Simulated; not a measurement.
# LaCo2B2, PBE +U with spin-orbit coupling: a self-consistent calculation at fixed positions

Program: an electronic-structure code (development build), plane waves with its own PAW datasets. The cell is strained, with displaced atoms. It was generated, and needn't be a real material.

## Input

Lengths are in Å, energies in eV and positions fractional. Keys for the starting density, mixing and convergence are left out.

```yaml
crystal:
  lattice:
    - [-0.00168, 3.635982, 6.9e-05]
    - [3.636187, -0.00168, 8.8e-05]
    - [1.817128, 1.817053, -5.135173]
  atoms:
    - { symbol: La, position: [0.033193, 0.976571, 0.990642] }
    - { symbol: Co, position: [0.726073, 0.256955, 0.504564] }
    - { symbol: Co, position: [0.21953, 0.769563, 0.518253] }
    - { symbol: B, position: [0.403372, 0.363847, 0.266921] }
    - { symbol: B, position: [0.619132, 0.611854, 0.746902] }
kpoints:
  mp_grid: { grid: [5, 5, 4], shift: [0.0, 0.0, 0.5] }
magnetization:
  noncollinear: true
  spin_orbit: true
scf:
  occupations: { method: fermi_dirac }
hamiltonian:
  pseudopotentials: { kind: paw_fr }
  xc: pbe
  hubbard:
    projectors: all-electron-ortho-atomic
    sites: [{ species: La, l: f, u_eff: 3.32 }]
basis:
  ecutwfc: 420
```

## Result

- Free energy: -16820.6960 eV per cell, -3364.1392 eV per atom (its zero depends on the PAW datasets)
- Energy extrapolated to zero smearing: -16820.6415 eV per cell
- Valence electrons: 51
- k-points at the start of the run: 50
- Spin: spinor wavefunctions, with every site's spin moment under 0.01 μB

Electrons near each atom are the smooth valence density's integral over a sphere (radii in Å: La 1.40, Co 1.39, B 1.15). The spheres may overlap, only waves up to 11 Å⁻¹ are summed, and the values aren't ionic charges.

| Atom | Electrons |
|---|---|
| La 1 | 8.33 |
| Co 2 | 17.03 |
| Co 3 | 16.99 |
| B 4 | 2.68 |
| B 5 | 2.72 |

Eigenvalues of the Hubbard occupation matrices (spin and orbital together):

- La 1 4f: 0.01 0.01 0.01 0.01 0.01 0.01 0.01 0.01 0.01 0.01 0.01 0.01 0.01 0.01

Long-wave Fourier components of the smooth valence density, as its integral over the cell times exp(-iG·r), in electrons:

| h k l | d, Å | Re | Im |
|---|---|---|---|
| 0 0 1 | 5.135 | -23.1 | 2.65 |
| 0 1 0 | 3.428 | 3.59 | 0.47 |
| 0 1 1 | 3.428 | 0.46 | 1.29 |
| 1 0 0 | 3.428 | 2.79 | -0.75 |
| 1 0 1 | 3.428 | 3.62 | -0.47 |
| 1 -1 0 | 2.572 | -17.5 | -7.16 |
| 1 1 1 | 2.570 | -18.0 | -0.46 |
| 0 0 2 | 2.568 | 23.5 | -2.76 |
| 0 1 -1 | 2.493 | 4.18 | 0.43 |
| 1 0 -1 | 2.493 | 2.49 | -1.10 |
| 0 1 2 | 2.493 | 6.88 | 0.04 |
| 1 0 2 | 2.493 | 2.79 | -0.57 |
| 1 -1 1 | 2.300 | 22.9 | 3.30 |
| 1 -1 -1 | 2.300 | 22.2 | 5.94 |

This state isn't known to be the ground state.
